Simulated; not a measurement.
# Sn2LaNi2, PBE: a self-consistent calculation at fixed positions

Program: an electronic-structure code (development build), plane waves with its own PAW datasets. The cell is strained, with displaced atoms. It was generated, and needn't be a real material.

## Input

Lengths are in Å, energies in eV and positions fractional. Keys for the starting density, mixing and convergence are left out.

```yaml
crystal:
  lattice:
    - [-0.00326, 4.382855, -0.027555]
    - [4.310698, -0.00326, 0.001634]
    - [2.151852, 2.221268, -4.978931]
  atoms:
    - { symbol: Sn, position: [0.375956, 0.382899, 0.25622] }
    - { symbol: Sn, position: [0.592898, 0.616199, 0.771948] }
    - { symbol: La, position: [0.958521, 0.038725, 0.053022] }
    - { symbol: Ni, position: [0.730556, 0.323031, 0.499375], spin: 2, spin_axis: [-0.02995, 0.35706, -0.9336] }
    - { symbol: Ni, position: [0.261103, 0.710101, 0.490811], spin: 2, spin_axis: [0.70242, -0.59222, -0.39482] }
kpoints:
  mp_grid: { grid: [5, 5, 4], shift: [0.0, 0.5, 0.0] }
magnetization:
  noncollinear: true
  spin_orbit: false
scf:
  occupations: { method: cold, width: 0.0775 }
hamiltonian:
  pseudopotentials: { kind: paw }
  xc: pbe
basis:
  ecutwfc: 420
```

## Result

- Free energy: -29978.2822 eV per cell, -5995.6564 eV per atom (its zero depends on the PAW datasets)
- Energy extrapolated to zero smearing: -29978.2812 eV per cell
- Valence electrons: 75
- k-points at the start of the run: 51
- Spin: spinor wavefunctions, with every site's spin moment under 0.01 μB

Electrons near each atom are the smooth valence density's integral over a sphere (radii in Å: Sn 1.40, La 1.40, Ni 1.38). The spheres may overlap, only waves up to 11 Å⁻¹ are summed, and the values aren't ionic charges.

| Atom | Electrons |
|---|---|
| Sn 1 | 12.90 |
| Sn 2 | 12.74 |
| La 3 | 8.32 |
| Ni 4 | 17.89 |
| Ni 5 | 17.90 |

Long-wave Fourier components of the smooth valence density, as its integral over the cell times exp(-iG·r), in electrons:

| h k l | d, Å | Re | Im |
|---|---|---|---|
| 0 0 1 | 4.966 | -24.2 | -3.52 |
| 1 0 1 | 4.028 | -5.36 | -0.44 |
| 1 0 0 | 3.991 | -12.7 | -0.05 |
| 0 1 0 | 3.955 | -19.7 | -0.39 |
| 0 1 1 | 3.953 | 2.27 | -2.87 |
| 1 -1 0 | 3.075 | -4.46 | 0.35 |
| 1 1 1 | 3.071 | -5.99 | 0.17 |
| 1 0 2 | 2.658 | 12.1 | -2.17 |
| 0 1 -1 | 2.627 | 20.2 | -0.03 |
| 1 -1 1 | 2.626 | 25.8 | 4.23 |
| 1 0 -1 | 2.626 | 14.0 | 3.27 |
| 0 1 2 | 2.625 | 1.27 | -3.68 |
| 1 1 2 | 2.622 | 25.8 | -2.17 |
| 1 -1 -1 | 2.604 | 25.7 | 4.70 |

This state isn't known to be the ground state.
